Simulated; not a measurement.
# S4Al2Cd, PBE: a self-consistent calculation at fixed positions

Program: an electronic-structure code (development build), plane waves with its own PAW datasets. The cell is disordered. It was generated, and needn't be a real material.

## Input

Lengths are in Å, energies in eV and positions fractional. Keys for the starting density, mixing and convergence are left out.

```yaml
crystal:
  lattice:
    - [5.213795, -0.012276, 0.365871]
    - [1.251449, 6.42927, -0.067911]
    - [0.305964, -0.639699, 5.117977]
  atoms:
    - { symbol: S, position: [0.752795, 0.247533, 0.936935] }
    - { symbol: S, position: [0.965484, 0.495739, 0.319332] }
    - { symbol: S, position: [0.252313, 0.299624, 0.737256] }
    - { symbol: S, position: [0.351948, 0.697525, 0.484694] }
    - { symbol: Al, position: [0.319419, 0.093998, 0.196709] }
    - { symbol: Al, position: [0.821159, 0.972652, 0.414367] }
    - { symbol: Cd, position: [0.744775, 0.708147, 0.881004] }
kpoints:
  mp_grid: { grid: [4, 3, 4], shift: [0.5, 0.0, 0.5] }
magnetization:
  spin_polarized: false
scf:
  occupations: { method: fermi_dirac }
  lower_state_search: "off"
hamiltonian:
  pseudopotentials: { kind: paw }
  xc: pbe
basis:
  ecutwfc: 420
```

## Result

- Free energy: -12934.4136 eV per cell, -1847.7734 eV per atom (its zero depends on the PAW datasets)
- Energy extrapolated to zero smearing: -12934.3314 eV per cell
- Valence electrons: 50
- k-points at the start of the run: 24
- Spin: not polarised

Electrons near each atom are the smooth valence density's integral over a sphere (radii in Å: S 1.32, Al 1.40, Cd 1.40). The spheres may overlap, only waves up to 11 Å⁻¹ are summed, and the values aren't ionic charges.

| Atom | Electrons |
|---|---|
| S 1 | 4.97 |
| S 2 | 4.97 |
| S 3 | 4.94 |
| S 4 | 4.93 |
| Al 5 | 1.59 |
| Al 6 | 1.59 |
| Cd 7 | 18.48 |

Long-wave Fourier components of the smooth valence density, as its integral over the cell times exp(-iG·r), in electrons:

| h k l | d, Å | Re | Im |
|---|---|---|---|
| 0 1 0 | 6.363 | -9.14 | 11.5 |
| 1 0 0 | 5.072 | 1.10 | 14.3 |
| 0 0 1 | 5.067 | 9.05 | 11.0 |
| 1 1 0 | 4.437 | -16.1 | -5.15 |
| 0 1 -1 | 4.286 | 4.86 | 5.77 |
| 1 0 1 | 3.900 | -8.32 | 13.3 |
| 0 1 1 | 3.705 | -6.14 | 2.75 |
| 1 -1 0 | 3.619 | 9.82 | -0.30 |
| 1 1 1 | 3.393 | -7.95 | -10.7 |
| 1 0 -1 | 3.335 | 7.66 | 17.7 |
| 1 1 -1 | 3.286 | -10.1 | 5.79 |
| 1 -1 1 | 3.261 | 10.6 | 8.51 |
| 0 2 0 | 3.181 | -15.7 | -7.33 |
| 1 2 0 | 2.987 | 10.7 | -8.27 |

This state isn't known to be the ground state.
